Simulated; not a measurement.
# Zr2Rh2, HSE06: a self-consistent calculation at fixed positions

Program: an electronic-structure code (development build), plane waves with its own PAW datasets. The cell is strained, with displaced atoms. It was generated, and needn't be a real material.

## Input

Lengths are in Å, energies in eV and positions fractional. Keys for the starting density, mixing and convergence are left out.

```yaml
crystal:
  lattice:
    - [6.708157, 0.002422, -0.005292]
    - [0.001211, 3.340327, 0.022928]
    - [-0.002646, 0.022928, 3.345113]
  atoms:
    - { symbol: Zr, position: [0.250514, 0.481646, 0.589011] }
    - { symbol: Zr, position: [0.748646, 0.498638, 0.433751] }
    - { symbol: Rh, position: [0.025022, 0.931077, 0.022546], spin: 1.0 }
    - { symbol: Rh, position: [0.478916, 0.011096, 0.988547], spin: 1.0 }
kpoints:
  mp_grid: { grid: [2, 3, 3], shift: [0, 0, 0] }
magnetization:
  spin_polarized: true
scf:
  occupations: { method: fermi_dirac }
hamiltonian:
  pseudopotentials: { kind: paw }
  xc: hse06
basis:
  ecutwfc: 420
```

## Result

The hybrid ran on the mesh above. Its free energy and density were then corrected to a 3×5×5 mesh, by adding the change that a PBE run showed between the two meshes.

- Free energy: -21184.6774 eV per cell, -5296.1694 eV per atom (its zero depends on the PAW datasets)
- Valence electrons: 58
- k-points at the start of the run: 10
- Spin: collinear
- Total spin moment of the cell: about 0.8 μB

Electrons near each atom are the smooth valence density's integral over a sphere (radii in Å: Zr 1.40, Rh 1.40). The spheres may overlap, only waves up to 11 Å⁻¹ are summed, and the values aren't ionic charges. The spin moments are the program's own, from other spheres that don't overlap.

| Atom | Electrons | Spin moment, μB |
|---|---|---|
| Zr 1 | 10.10 | 0.07 |
| Zr 2 | 9.85 | 0.25 |
| Rh 3 | 16.38 | 0.12 |
| Rh 4 | 16.39 | 0.12 |

Long-wave Fourier components of the smooth valence density, as its integral over the cell times exp(-iG·r), in electrons:

| h k l | d, Å | Re | Im |
|---|---|---|---|
| 1 0 0 | 6.708 | -0.17 | -4.46 |
| 2 0 0 | 3.354 | 9.22 | -0.62 |
| 0 0 1 | 3.345 | 11.7 | 0.06 |
| 0 1 0 | 3.340 | 9.21 | 3.31 |
| 1 0 -1 | 2.995 | -5.36 | -1.16 |
| 1 0 1 | 2.991 | 5.25 | -5.70 |
| 1 1 0 | 2.991 | -0.95 | 2.31 |
| 1 -1 0 | 2.989 | -0.92 | -8.18 |
| 0 1 1 | 2.380 | 24.2 | 2.38 |
| 2 0 -1 | 2.370 | 24.0 | 0.74 |
| 2 1 0 | 2.368 | 25.0 | 3.20 |
| 2 0 1 | 2.367 | 22.8 | -1.38 |
| 2 -1 0 | 2.366 | 22.4 | -3.41 |
| 0 1 -1 | 2.347 | 22.2 | 4.30 |

This state isn't known to be the ground state.
